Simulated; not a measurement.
# N8Be8Ca4Cd, r2SCAN: a self-consistent calculation at fixed positions

Program: an electronic-structure code (development build), plane waves with its own PAW datasets. The cell is a crystal's, with a point defect. It was generated, and needn't be a real material.

## Input

Lengths are in Å, energies in eV and positions fractional. Keys for the starting density, mixing and convergence are left out.

```yaml
crystal:
  lattice:
    - [-0.023348, 6.084308, 7.064253]
    - [2.724497, -3.024633, 3.508526]
    - [3.021095, 3.161259, -3.637847]
  atoms:
    - { symbol: "N", position: [0.166388, 0.625429, 0.982327] }
    - { symbol: "N", position: [0.66111, 0.187803, 0.504793] }
    - { symbol: "N", position: [0.410449, 0.229088, 0.067927] }
    - { symbol: "N", position: [0.918997, 0.73484, 0.569717] }
    - { symbol: "N", position: [0.334476, 0.84732, 0.509392] }
    - { symbol: "N", position: [0.834244, 0.332042, 0.997587] }
    - { symbol: "N", position: [0.072331, 0.232147, 0.4092] }
    - { symbol: "N", position: [0.578621, 0.785618, 0.913788] }
    - { symbol: Be, position: [0.431767, 0.916246, 0.796153] }
    - { symbol: Be, position: [0.944687, 0.449647, 0.299793] }
    - { symbol: Be, position: [0.189239, 0.938159, 0.326289] }
    - { symbol: Be, position: [0.684636, 0.413098, 0.784988] }
    - { symbol: Be, position: [0.066485, 0.541891, 0.68265] }
    - { symbol: Be, position: [0.574269, 0.055806, 0.184576] }
    - { symbol: Be, position: [0.306354, 0.570919, 0.18322] }
    - { symbol: Be, position: [0.806057, 0.06971, 0.700743] }
    - { symbol: Ca, position: [0.138585, 0.107302, 0.865997] }
    - { symbol: Ca, position: [0.609091, 0.58804, 0.360625] }
    - { symbol: Ca, position: [0.362056, 0.361185, 0.581561] }
    - { symbol: Ca, position: [0.880108, 0.874496, 0.116809] }
    - { symbol: Cd, position: [0.356935, 0.850797, 0.055331] }
kpoints:
  mp_grid: { grid: [2, 4, 4], shift: [0.0, 0.0, 0.0] }
magnetization:
  spin_polarized: false
scf:
  occupations: { method: fermi_dirac, width: 0.1094 }
  lower_state_search: "off"
hamiltonian:
  pseudopotentials: { kind: paw }
  xc: r2scan
total_charge: 2
basis:
  ecutwfc: 500
```

## Result

- Free energy: -19410.7352 eV per cell, -924.3207 eV per atom (its zero depends on the PAW datasets)
- Energy extrapolated to zero smearing: -19410.7272 eV per cell
- Valence electrons: 114
- k-points at the start of the run: 20
- Spin: not polarised

Electrons near each atom are the smooth valence density's integral over a sphere (radii in Å: N 1.02, Be 1.31, Ca 1.40, Cd 1.40). The spheres may overlap, only waves up to 11 Å⁻¹ are summed, and the values aren't ionic charges.

| Atom | Electrons |
|---|---|
| N 1 | 4.92 |
| N 2 | 4.96 |
| N 3 | 4.94 |
| N 4 | 4.85 |
| N 5 | 4.93 |
| N 6 | 4.87 |
| N 7 | 4.90 |
| N 8 | 4.97 |
| Be 9 | 4.27 |
| Be 10 | 3.06 |
| Be 11 | 3.07 |
| Be 12 | 3.14 |
| Be 13 | 2.94 |
| Be 14 | 3.36 |
| Be 15 | 3.27 |
| Be 16 | 2.81 |
| Ca 17 | 8.42 |
| Ca 18 | 8.34 |
| Ca 19 | 8.45 |
| Ca 20 | 8.31 |
| Cd 21 | 19.52 |

Long-wave Fourier components of the smooth valence density, as its integral over the cell times exp(-iG·r), in electrons:

| h k l | d, Å | Re | Im |
|---|---|---|---|
| 1 0 0 | 9.223 | -12.0 | -16.8 |
| 0 0 1 | 5.034 | 14.9 | -6.25 |
| 0 1 0 | 4.754 | 10.4 | 10.8 |
| 0 1 -1 | 4.668 | 8.13 | 15.3 |
| 2 0 0 | 4.612 | -3.55 | 16.5 |
| 1 0 -1 | 4.563 | -5.07 | -15.1 |
| 1 1 -1 | 4.434 | 6.02 | -10.9 |
| 1 1 0 | 4.368 | 3.99 | -15.8 |
| 1 0 1 | 4.287 | 2.37 | -6.27 |
| 1 -1 0 | 4.096 | -2.12 | -1.73 |
| 1 -1 1 | 3.940 | -16.1 | 5.37 |
| 2 1 -1 | 3.550 | -1.91 | 0.98 |
| 2 0 -1 | 3.533 | -10.4 | 14.9 |
| 2 1 0 | 3.449 | -14.2 | 9.86 |

This state isn't known to be the ground state.
